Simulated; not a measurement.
# As4KClO5, PBE: a self-consistent calculation at fixed positions

Program: an electronic-structure code (development build), plane waves with its own PAW datasets. The cell is a crystal's, with a point defect. It was generated, and needn't be a real material.

## Input

Lengths are in Å, energies in eV and positions fractional. Keys for the starting density, mixing and convergence are left out.

```yaml
crystal:
  lattice:
    - [5.230682, 0.034519, -0.029115]
    - [-2.585446, 4.537338, 0.036586]
    - [-0.049299, 0.04307, 8.970554]
  atoms:
    - { symbol: As, position: [0.325413, 0.662524, 0.276621] }
    - { symbol: As, position: [0.698662, 0.362503, 0.268658] }
    - { symbol: As, position: [0.369528, 0.691629, 0.716555] }
    - { symbol: As, position: [0.669472, 0.292541, 0.72258] }
    - { symbol: K, position: [0.920588, 0.978543, 0.001077] }
    - { symbol: Cl, position: [0.986758, 0.00781, 0.513109] }
    - { symbol: O, position: [0.00075, 0.473662, 0.182044] }
    - { symbol: O, position: [0.508212, 0.002289, 0.193617] }
    - { symbol: O, position: [0.483265, 0.528153, 0.81348] }
    - { symbol: O, position: [0.514016, 0.00904, 0.818603] }
    - { symbol: O, position: [0.986311, 0.517574, 0.843199] }
kpoints:
  mp_grid: { grid: [4, 4, 2], shift: [0.5, 0.5, 0.5] }
magnetization:
  spin_polarized: false
scf:
  occupations: { method: fermi_dirac }
  lower_state_search: "off"
hamiltonian:
  pseudopotentials: { kind: paw }
  xc: pbe
basis:
  ecutwfc: 420
```

## Result

- Free energy: -24874.3684 eV per cell, -2261.3062 eV per atom (its zero depends on the PAW datasets)
- Energy extrapolated to zero smearing: -24874.3661 eV per cell
- Valence electrons: 106
- k-points at the start of the run: 16
- Spin: not polarised

Electrons near each atom are the smooth valence density's integral over a sphere (radii in Å: As 1.40, K 1.40, Cl 1.28, O 0.95). The spheres may overlap, only waves up to 11 Å⁻¹ are summed, and the values aren't ionic charges.

| Atom | Electrons |
|---|---|
| As 1 | 15.09 |
| As 2 | 15.34 |
| As 3 | 16.02 |
| As 4 | 15.52 |
| K 5 | 7.82 |
| Cl 6 | 6.13 |
| O 7 | 6.04 |
| O 8 | 5.87 |
| O 9 | 6.01 |
| O 10 | 6.12 |
| O 11 | 5.65 |

Long-wave Fourier components of the smooth valence density, as its integral over the cell times exp(-iG·r), in electrons:

| h k l | d, Å | Re | Im |
|---|---|---|---|
| 0 0 1 | 8.970 | 4.52 | 4.99 |
| 1 0 0 | 4.562 | -17.7 | 6.71 |
| 0 1 0 | 4.554 | -15.3 | 1.72 |
| 1 -1 0 | 4.510 | -30.9 | 7.15 |
| 0 0 2 | 4.485 | -49.9 | 2.17 |
| 0 1 1 | 4.077 | 1.20 | 2.61 |
| 1 0 -1 | 4.074 | 4.68 | 12.1 |
| 1 0 1 | 4.058 | 2.71 | -5.32 |
| 1 -1 -1 | 4.053 | 0.41 | -3.24 |
| 0 1 -1 | 4.045 | 2.16 | -2.02 |
| 1 -1 1 | 4.006 | -3.49 | 4.94 |
| 0 1 2 | 3.211 | 26.2 | -4.94 |
| 1 0 -2 | 3.206 | 31.6 | 1.53 |
| 1 -1 -2 | 3.203 | 36.8 | -2.84 |

This state isn't known to be the ground state.
